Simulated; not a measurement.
# Se2U2, a composed functional: a self-consistent calculation at fixed positions

Program: an electronic-structure code (development build), plane waves with its own PAW datasets. The cell matches entry 2300551 of the Crystallography Open Database, at 1.036 times its volume per atom.

## Input

Lengths are in Å, energies in eV and positions fractional. Keys for the starting density, mixing and convergence are left out.

```yaml
crystal:
  lattice:
    - [2.91216472, 5.82432943, 2.91216472]
    - [2.91216472, 0.0, 2.91216472]
    - [-2.91216472, 0.0, 2.91216472]
  atoms:
    - { symbol: Se, position: [0.0, 0.0, 0.0] }
    - { symbol: Se, position: [0.5, 0.0, 0.5] }
    - { symbol: U, position: [0.0, 0.5, 0.5] }
    - { symbol: U, position: [0.5, 0.5, 0.0] }
kpoints:
  mp_grid: { grid: [3, 5, 5], shift: [0.5, 0.0, 0.5] }
magnetization:
  spin_polarized: true
scf:
  occupations: { method: fermi_dirac, width: 0.1416 }
hamiltonian:
  pseudopotentials: { kind: paw }
  xc:
    exchange: { pbe: { weight: 1.0, kappa: 0.967, mu: 0.1796 } }
    correlation: { pbe: 1.0 }
basis:
  ecutwfc: 420
```

## Result

- Free energy: -38928.0539 eV per cell, -9732.0135 eV per atom (its zero depends on the PAW datasets)
- Energy extrapolated to zero smearing: -38927.6575 eV per cell
- Valence electrons: 60
- k-points at the start of the run: 24
- Spin: collinear
- Total spin moment of the cell: about 5.5 μB

Electrons near each atom are the smooth valence density's integral over a sphere (radii in Å: Se 1.40, U 1.40). The spheres may overlap, only waves up to 11 Å⁻¹ are summed, and the values aren't ionic charges. The spin moments are the program's own, from other spheres that don't overlap.

| Atom | Electrons | Spin moment, μB |
|---|---|---|
| Se 1 | 15.23 | -0.03 |
| Se 2 | 15.23 | -0.03 |
| U 3 | 10.89 | 2.28 |
| U 4 | 10.89 | 2.28 |

Long-wave Fourier components of the smooth valence density, as the integral over the cell of the density times exp(-iG·r), in electrons:

| h k l | d, Å | Re | Im |
|---|---|---|---|
| 0 1 0 | 3.363 | 10.3 | 0.00 |
| 1 0 1 | 3.363 | 10.3 | 0.00 |
| 1 0 -1 | 3.363 | 10.3 | 0.00 |
| 2 1 0 | 3.363 | 10.3 | 0.00 |
| 1 1 1 | 2.912 | 31.8 | 0.00 |
| 1 1 -1 | 2.912 | 31.8 | 0.00 |
| 2 0 0 | 2.912 | 31.8 | 0.00 |
| 0 0 2 | 2.059 | 20.7 | 0.00 |
| 2 2 0 | 2.059 | 20.7 | 0.00 |
| 1 -1 1 | 2.059 | 20.7 | 0.00 |
| 1 -1 -1 | 2.059 | 20.7 | 0.00 |
| 3 1 1 | 2.059 | 20.7 | 0.00 |
| 3 1 -1 | 2.059 | 20.7 | 0.00 |
| 0 1 2 | 1.756 | 11.0 | 0.00 |

This state isn't known to be the ground state. An open f shell has many self-consistent states, and a run often ends in a higher one.
